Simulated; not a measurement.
# TaF3, PBE: a self-consistent calculation at fixed positions

Program: an electronic-structure code (development build), plane waves with its own PAW datasets. The cell is strained, with displaced atoms. It was generated, and needn't be a real material.

## Input

Lengths are in Å, energies in eV and positions fractional. Keys for the starting density, mixing and convergence are left out.

```yaml
crystal:
  lattice:
    - [3.706757, -0.075434, 0.112324]
    - [-0.075434, 3.818271, 0.086338]
    - [0.112324, 0.086338, 3.803559]
  atoms:
    - { symbol: Ta, position: [0.013769, 0.008939, 0.002822] }
    - { symbol: F, position: [0.51268, 0.982014, 0.044646] }
    - { symbol: F, position: [0.039509, 0.520871, 0.01151] }
    - { symbol: F, position: [0.986523, 0.000646, 0.491973] }
kpoints:
  mp_grid: { grid: [5, 5, 5], shift: [0.5, 0.0, 0.0] }
magnetization:
  spin_polarized: false
scf:
  occupations: { method: fermi_dirac }
  lower_state_search: "off"
hamiltonian:
  pseudopotentials: { kind: paw }
  xc: pbe
basis:
  ecutwfc: 420
```

## Result

- Free energy: -12356.4306 eV per cell, -3089.1077 eV per atom (its zero depends on the PAW datasets)
- Energy extrapolated to zero smearing: -12356.3992 eV per cell
- Valence electrons: 34
- k-points at the start of the run: 63
- Spin: not polarised

Electrons near each atom are the smooth valence density's integral over a sphere (radii in Å: Ta 1.40, F 0.96). The spheres may overlap, only waves up to 11 Å⁻¹ are summed, and the values aren't ionic charges.

| Atom | Electrons |
|---|---|
| Ta 1 | 12.85 |
| F 2 | 6.94 |
| F 3 | 6.89 |
| F 4 | 6.89 |

Long-wave Fourier components of the smooth valence density, as its integral over the cell times exp(-iG·r), in electrons:

| h k l | d, Å | Re | Im |
|---|---|---|---|
| 0 1 0 | 3.813 | 14.3 | 0.96 |
| 0 0 1 | 3.795 | 14.0 | -2.52 |
| 1 0 0 | 3.699 | 13.8 | -1.20 |
| 0 1 1 | 2.756 | 0.87 | -0.50 |
| 1 0 1 | 2.734 | 0.91 | -1.13 |
| 1 -1 0 | 2.713 | 0.89 | 1.86 |
| 0 1 -1 | 2.629 | 0.21 | 2.30 |
| 1 1 0 | 2.601 | 0.82 | 1.30 |
| 1 0 -1 | 2.572 | 0.50 | -2.40 |
| 1 1 1 | 2.225 | -8.33 | 1.73 |
| 1 -1 1 | 2.219 | -8.28 | 2.02 |
| 1 -1 -1 | 2.195 | -8.82 | -0.41 |
| 1 1 -1 | 2.074 | -8.24 | -0.61 |
| 0 2 0 | 1.906 | 14.3 | -0.54 |

This state isn't known to be the ground state.
